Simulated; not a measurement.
# CoO2H2, PBE0: a self-consistent calculation at fixed positions

Program: an electronic-structure code (development build), plane waves with its own PAW datasets. The cell matches entry 1548810 of the Crystallography Open Database, at 1.036 times its volume per atom.

## Input

Lengths are in Å, energies in eV and positions fractional. Keys for the starting density, mixing and convergence are left out.

```yaml
crystal:
  lattice:
    - [3.224102, 0.0, 0.0]
    - [-1.612051, 2.792157, 0.0]
    - [0.0, 0.0, 4.708646]
  atoms:
    - { symbol: Co, position: [0.0, 0.0, 0.0], spin: 3.0 }
    - { symbol: O, position: [0.3333, 0.6667, 0.2246], spin: 0.0 }
    - { symbol: O, position: [0.6667, 0.3333, 0.7754], spin: 0.0 }
    - { symbol: H, position: [0.3333, 0.6667, 0.429], spin: 0.0 }
    - { symbol: H, position: [0.6667, 0.3333, 0.571], spin: 0.0 }
kpoints:
  mp_grid: { grid: [6, 6, 4], shift: [0, 0, 0] }
magnetization:
  spin_polarized: true
scf:
  occupations: { method: fermi_dirac, width: 0.1032 }
hamiltonian:
  pseudopotentials: { kind: paw }
  xc: pbe0
basis:
  ecutwfc: 420
```

## Result

- Free energy: -6291.8214 eV per cell, -1258.3643 eV per atom (its zero depends on the PAW datasets)
- Energy extrapolated to zero smearing: -6291.8214 eV per cell
- Valence electrons: 31
- k-points at the start of the run: 47
- Spin: collinear
- Total spin moment of the cell: about 3.0 μB

Electrons near each atom are the smooth valence density's integral over a sphere (radii in Å: Co 1.39, O 0.95, H 0.66). The spheres may overlap, only waves up to 11 Å⁻¹ are summed, and the values aren't ionic charges. The spin moments are the program's own, from other spheres that don't overlap.

| Atom | Electrons | Spin moment, μB |
|---|---|---|
| Co 1 | 16.20 | 2.67 |
| O 2 | 5.90 | 0.04 |
| O 3 | 5.90 | 0.04 |
| H 4 | 1.07 | 0.00 |
| H 5 | 1.07 | 0.00 |

Long-wave Fourier components of the smooth valence density, as its integral over the cell times exp(-iG·r), in electrons:

| h k l | d, Å | Re | Im |
|---|---|---|---|
| 0 0 1 | 4.709 | 15.1 | 0.00 |
| 0 1 0 | 2.792 | 7.23 | 0.00 |
| 1 0 0 | 2.792 | 7.26 | 0.00 |
| 1 -1 0 | 2.792 | 7.22 | 0.00 |
| 0 1 1 | 2.402 | 17.6 | 0.00 |
| 0 1 -1 | 2.402 | 3.94 | 0.00 |
| 1 0 1 | 2.402 | 4.01 | 0.00 |
| 1 0 -1 | 2.402 | 17.6 | 0.00 |
| 1 -1 1 | 2.402 | 17.6 | 0.00 |
| 1 -1 -1 | 2.402 | 3.94 | 0.00 |
| 0 0 2 | 2.354 | 4.10 | 0.00 |
| 0 1 2 | 1.800 | 12.0 | 0.00 |
| 0 1 -2 | 1.800 | 10.0 | 0.00 |
| 1 0 2 | 1.800 | 10.2 | 0.00 |

This state isn't known to be the ground state. A hybrid can settle in a wrong state on a partly filled d or f shell, so these values are doubtful.
